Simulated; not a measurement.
# Ge7Te7, PBE: a self-consistent calculation at fixed positions

Program: an electronic-structure code (development build), plane waves with its own PAW datasets. The cell is a slab in vacuum. It was generated, and needn't be a real material.

## Input

Lengths are in Å, energies in eV and positions fractional. Keys for the starting density, mixing and convergence are left out.

```yaml
crystal:
  lattice:
    - [4.272464, 0.0, 0.0]
    - [2.126856, 3.625263, 0.0]
    - [0.0, 0.0, 37.13772793]
  atoms:
    - { symbol: Ge, position: [0.101354, 0.203179, 0.19378901] }
    - { symbol: Ge, position: [0.407813, 0.48351, 0.2923017] }
    - { symbol: Ge, position: [0.826414, 0.713782, 0.39225857] }
    - { symbol: Ge, position: [0.047417, 0.156446, 0.48161103] }
    - { symbol: Ge, position: [0.408363, 0.512596, 0.57399162] }
    - { symbol: Ge, position: [0.715755, 0.822651, 0.67213161] }
    - { symbol: Ge, position: [0.087149, 0.157603, 0.75706289] }
    - { symbol: Te, position: [0.729495, 0.758467, 0.25536572] }
    - { symbol: Te, position: [0.103514, 0.114952, 0.3339612] }
    - { symbol: Te, position: [0.442937, 0.419862, 0.41776984] }
    - { symbol: Te, position: [0.718189, 0.801787, 0.526253] }
    - { symbol: Te, position: [0.116037, 0.14142, 0.61512588] }
    - { symbol: Te, position: [0.492707, 0.445642, 0.72166976] }
    - { symbol: Te, position: [0.946779, 0.632377, 0.80621099] }
kpoints:
  mp_grid: { grid: [5, 5, 1], shift: [0.5, 0.0, 0.0] }
magnetization:
  spin_polarized: false
scf:
  occupations: { method: fermi_dirac }
hamiltonian:
  pseudopotentials: { kind: paw }
  xc: pbe
basis:
  ecutwfc: 420
```

## Result

- Free energy: -78921.3573 eV per cell, -5637.2398 eV per atom (its zero depends on the PAW datasets)
- Energy extrapolated to zero smearing: -78921.2791 eV per cell
- Valence electrons: 210
- k-points at the start of the run: 13
- Spin: not polarised

Electrons near each atom are the smooth valence density's integral over a sphere (radii in Å: Ge 1.40, Te 1.40). The spheres may overlap, only waves up to 11 Å⁻¹ are summed, and the values aren't ionic charges.

| Atom | Electrons |
|---|---|
| Ge 1 | 12.32 |
| Ge 2 | 12.83 |
| Ge 3 | 12.89 |
| Ge 4 | 12.51 |
| Ge 5 | 12.70 |
| Ge 6 | 12.51 |
| Ge 7 | 12.89 |
| Te 8 | 14.08 |
| Te 9 | 14.06 |
| Te 10 | 14.22 |
| Te 11 | 14.05 |
| Te 12 | 14.05 |
| Te 13 | 14.13 |
| Te 14 | 14.05 |

Long-wave Fourier components of the smooth valence density, as its integral over the cell times exp(-iG·r), in electrons:

| h k l | d, Å | Re | Im |
|---|---|---|---|
| 0 0 1 | 37.138 | -89.3 | 1.85 |
| 0 0 2 | 18.569 | -44.5 | 5.72 |
| 0 0 3 | 12.379 | 6.63 | -3.11 |
| 0 0 4 | 9.284 | 23.7 | -9.38 |
| 0 0 5 | 7.428 | 14.1 | 8.60 |
| 0 0 6 | 6.190 | -13.1 | 0.34 |
| 0 0 7 | 5.305 | 2.55 | 2.54 |
| 0 0 8 | 4.642 | -6.45 | -12.0 |
| 0 0 9 | 4.126 | -19.5 | 11.3 |
| 0 0 10 | 3.714 | 27.4 | -0.91 |
| 1 0 0 | 3.685 | 15.0 | 0.14 |
| 1 1 0 | 3.677 | -15.6 | -17.1 |
| 1 0 1 | 3.667 | 3.33 | 0.06 |
| 1 0 -1 | 3.667 | 10.5 | -4.72 |

This state isn't known to be the ground state.
